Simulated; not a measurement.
# Pb2Br2F2, PBE: a self-consistent calculation at fixed positions

Program: an electronic-structure code (development build), plane waves with its own PAW datasets. The cell matches entry 1010469 of the Crystallography Open Database, at 1.015 times its volume per atom.

## Input

Lengths are in Å, energies in eV and positions fractional. Keys for the starting density, mixing and convergence are left out.

```yaml
crystal:
  lattice:
    - [4.200898, 0.0, 0.0]
    - [0.0, 4.200898, 0.0]
    - [0.0, 0.0, 7.627946]
  atoms:
    - { symbol: Pb, position: [0.0, 0.5, 0.195] }
    - { symbol: Pb, position: [0.5, 0.0, 0.805] }
    - { symbol: Br, position: [0.0, 0.5, 0.65] }
    - { symbol: Br, position: [0.5, 0.0, 0.35] }
    - { symbol: F, position: [0.5, 0.5, 0.0] }
    - { symbol: F, position: [0.0, 0.0, 0.0] }
kpoints:
  mp_grid: { grid: [4, 4, 3], shift: [0.5, 0.5, 0.5] }
magnetization:
  spin_polarized: false
scf:
  occupations: { method: fermi_dirac }
  lower_state_search: "off"
hamiltonian:
  pseudopotentials: { kind: paw }
  xc: pbe
basis:
  ecutwfc: 420
```

## Result

- Free energy: -31000.3094 eV per cell, -5166.7182 eV per atom (its zero depends on the PAW datasets)
- Energy extrapolated to zero smearing: -31000.3094 eV per cell
- Valence electrons: 56
- k-points at the start of the run: 6
- Spin: not polarised

Electrons near each atom are the smooth valence density's integral over a sphere (radii in Å: Pb 1.40, Br 1.40, F 0.96). The spheres may overlap, only waves up to 11 Å⁻¹ are summed, and the values aren't ionic charges.

| Atom | Electrons |
|---|---|
| Pb 1 | 11.73 |
| Pb 2 | 11.73 |
| Br 3 | 6.07 |
| Br 4 | 6.07 |
| F 5 | 6.66 |
| F 6 | 6.66 |

Long-wave Fourier components of the smooth valence density, as its integral over the cell times exp(-iG·r), in electrons:

| h k l | d, Å | Re | Im |
|---|---|---|---|
| 0 0 1 | 7.628 | 14.7 | 0.00 |
| 0 0 2 | 3.814 | -4.43 | 0.00 |
| 0 1 1 | 3.680 | 0.00 | 10.3 |
| 0 1 -1 | 3.680 | 0.00 | -10.3 |
| 1 0 1 | 3.680 | 0.00 | -10.3 |
| 1 0 -1 | 3.680 | 0.00 | 10.3 |
| 1 1 0 | 2.970 | -9.41 | 0.00 |
| 1 -1 0 | 2.970 | -9.41 | 0.00 |
| 0 1 2 | 2.824 | 0.00 | 13.7 |
| 0 1 -2 | 2.824 | 0.00 | -13.7 |
| 1 0 2 | 2.824 | 0.00 | -13.7 |
| 1 0 -2 | 2.824 | 0.00 | 13.7 |
| 1 1 1 | 2.768 | 8.74 | 0.00 |
| 1 1 -1 | 2.768 | 8.74 | 0.00 |

This state isn't known to be the ground state.
